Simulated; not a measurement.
# Mn4O8, a composed functional +U: a self-consistent calculation at fixed positions

Program: an electronic-structure code (development build), plane waves with its own PAW datasets. The cell is a known structure type with other elements put in, at an estimated volume. It was generated, and needn't be a real material.

## Input

Lengths are in Å, energies in eV and positions fractional. Keys for the starting density, mixing and convergence are left out.

```yaml
crystal:
  lattice:
    - [4.537312, 4.537312, 0.0]
    - [0.0, 4.537312, 3.138007]
    - [4.537312, 0.0, 3.138007]
  atoms:
    - { symbol: Mn, position: [0.0, 0.0, 0.0], spin: 4.5 }
    - { symbol: Mn, position: [0.5, 0.5, 0.5], spin: 4.5 }
    - { symbol: Mn, position: [0.25, 0.25, 0.25], spin: 4.5 }
    - { symbol: Mn, position: [0.75, 0.75, 0.75], spin: 4.5 }
    - { symbol: O, position: [0.3058, 0.0, 0.0] }
    - { symbol: O, position: [0.8058, 0.5, 0.5] }
    - { symbol: O, position: [0.25, 0.5558, 0.9442] }
    - { symbol: O, position: [0.75, 0.0558, 0.4442] }
    - { symbol: O, position: [0.1942, 0.5, 0.5] }
    - { symbol: O, position: [0.6942, 0.0, 0.0] }
    - { symbol: O, position: [0.25, 0.9442, 0.5558] }
    - { symbol: O, position: [0.75, 0.4442, 0.0558] }
kpoints:
  mp_grid: { grid: [4, 4, 4], shift: [0.0, 0.0, 0.0] }
magnetization:
  spin_polarized: true
scf:
  occupations: { method: fermi_dirac }
hamiltonian:
  pseudopotentials: { kind: paw }
  xc:
    exchange: { pbe: { weight: 1.0, kappa: 1.284, mu: 0.2154 } }
    correlation: pbesol
  hubbard:
    projectors: all-electron-ortho-atomic
    sites: [{ species: Mn, l: d, u_eff: 1.24 }]
basis:
  ecutwfc: 420
```

## Result

- Free energy: -20174.3016 eV per cell, -1681.1918 eV per atom (its zero depends on the PAW datasets)
- Energy extrapolated to zero smearing: -20174.2243 eV per cell
- Valence electrons: 108
- k-points at the start of the run: 13
- Spin: collinear
- Total spin moment of the cell: about 12.1 μB

Electrons near each atom are the smooth valence density's integral over a sphere (radii in Å: Mn 1.40, O 0.95). The spheres may overlap, only waves up to 11 Å⁻¹ are summed, and the values aren't ionic charges. The spin moments are the program's own, from other spheres that don't overlap.

| Atom | Electrons | Spin moment, μB |
|---|---|---|
| Mn 1 | 14.90 | 2.79 |
| Mn 2 | 14.90 | 2.79 |
| Mn 3 | 14.90 | 2.79 |
| Mn 4 | 14.90 | 2.79 |
| O 5 | 5.62 | -0.09 |
| O 6 | 5.62 | -0.09 |
| O 7 | 5.62 | -0.09 |
| O 8 | 5.62 | -0.09 |
| O 9 | 5.62 | -0.09 |
| O 10 | 5.62 | -0.09 |
| O 11 | 5.62 | -0.09 |
| O 12 | 5.62 | -0.09 |

Long-wave Fourier components of the smooth valence density, as its integral over the cell times exp(-iG·r), in electrons:

| h k l | d, Å | Re | Im |
|---|---|---|---|
| 0 1 -1 | 3.208 | 46.2 | 0.00 |
| 2 1 1 | 3.208 | 46.2 | 0.00 |
| 1 0 -1 | 2.581 | 25.9 | 0.00 |
| 1 2 1 | 2.581 | 25.9 | 0.00 |
| 1 1 2 | 2.581 | 25.9 | 0.00 |
| 1 -1 0 | 2.581 | 25.9 | 0.00 |
| 2 2 0 | 2.269 | 12.3 | 0.00 |
| 2 0 2 | 2.269 | 12.3 | 0.00 |
| 0 0 2 | 2.243 | 24.5 | 0.00 |
| 0 2 0 | 2.243 | 24.5 | 0.00 |
| 2 0 0 | 2.243 | -24.5 | 0.00 |
| 2 2 2 | 2.243 | -24.5 | 0.00 |
| 1 2 -1 | 2.029 | -14.8 | 0.00 |
| 1 -1 2 | 2.029 | -14.8 | 0.00 |

This state isn't known to be the ground state.
